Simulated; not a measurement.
# Bi6Sr8, a composed functional: a self-consistent calculation at fixed positions

Program: an electronic-structure code (development build), plane waves with its own PAW datasets. The cell matches entry 4344124 of the Crystallography Open Database, at 1.018 times its volume per atom.

## Input

Lengths are in Å, energies in eV and positions fractional. Keys for the starting density, mixing and convergence are left out.

```yaml
crystal:
  lattice:
    - [-5.08076877, 5.08076877, 5.08076877]
    - [5.08076877, -5.08076877, 5.08076877]
    - [5.08076877, 5.08076877, -5.08076877]
  atoms:
    - { symbol: Bi, position: [0.25, 0.625, 0.375] }
    - { symbol: Bi, position: [0.375, 0.25, 0.625] }
    - { symbol: Bi, position: [0.75, 0.875, 0.125] }
    - { symbol: Bi, position: [0.125, 0.75, 0.875] }
    - { symbol: Bi, position: [0.625, 0.375, 0.25] }
    - { symbol: Bi, position: [0.875, 0.125, 0.75] }
    - { symbol: Sr, position: [0.1456, 0.1456, 0.1456] }
    - { symbol: Sr, position: [0.8544, 0.5, 0.0] }
    - { symbol: Sr, position: [0.5, 0.0, 0.3544] }
    - { symbol: Sr, position: [0.0, 0.8544, 0.5] }
    - { symbol: Sr, position: [0.3544, 0.5, 0.0] }
    - { symbol: Sr, position: [0.6456, 0.6456, 0.6456] }
    - { symbol: Sr, position: [0.0, 0.3544, 0.5] }
    - { symbol: Sr, position: [0.5, 0.0, 0.8544] }
kpoints:
  mp_grid: { grid: [3, 3, 3], shift: [0.0, 0.0, 0.0] }
magnetization:
  spin_polarized: false
scf:
  occupations: { method: fermi_dirac }
  lower_state_search: "off"
hamiltonian:
  pseudopotentials: { kind: paw }
  xc: { exchange: rpbe, correlation: vwn5 }
basis:
  ecutwfc: 420
```

## Result

- Free energy: -103836.6151 eV per cell, -7416.9011 eV per atom (its zero depends on the PAW datasets)
- Energy extrapolated to zero smearing: -103836.4546 eV per cell
- Valence electrons: 170
- k-points at the start of the run: 4
- Spin: not polarised

Electrons near each atom are the smooth valence density's integral over a sphere (radii in Å: Bi 1.40, Sr 1.40). The spheres may overlap, only waves up to 11 Å⁻¹ are summed, and the values aren't ionic charges.

| Atom | Electrons |
|---|---|
| Bi 1 | 13.03 |
| Bi 2 | 13.03 |
| Bi 3 | 13.03 |
| Bi 4 | 13.03 |
| Bi 5 | 13.03 |
| Bi 6 | 13.03 |
| Sr 7 | 8.03 |
| Sr 8 | 8.03 |
| Sr 9 | 8.03 |
| Sr 10 | 8.03 |
| Sr 11 | 8.03 |
| Sr 12 | 8.03 |
| Sr 13 | 8.03 |
| Sr 14 | 8.03 |

Long-wave Fourier components of the smooth valence density, as its integral over the cell times exp(-iG·r), in electrons:

| h k l | d, Å | Re | Im |
|---|---|---|---|
| 0 1 1 | 4.148 | 5.54 | 18.0 |
| 0 1 -2 | 4.148 | 5.54 | 18.0 |
| 0 2 -1 | 4.148 | -5.54 | 18.0 |
| 1 0 1 | 4.148 | 5.54 | 18.0 |
| 1 0 -2 | 4.148 | -5.54 | -18.0 |
| 1 1 0 | 4.148 | 5.54 | 18.0 |
| 1 1 -2 | 4.148 | -5.54 | -18.0 |
| 1 -2 0 | 4.148 | 5.54 | 18.0 |
| 1 -2 1 | 4.148 | -5.54 | -18.0 |
| 2 0 -1 | 4.148 | 5.54 | -18.0 |
| 2 -1 0 | 4.148 | -5.54 | 18.0 |
| 2 -1 -1 | 4.148 | -5.54 | 18.0 |
| 0 0 2 | 3.593 | -2.34 | 0.00 |
| 0 2 0 | 3.593 | -2.34 | 0.00 |

This state isn't known to be the ground state.
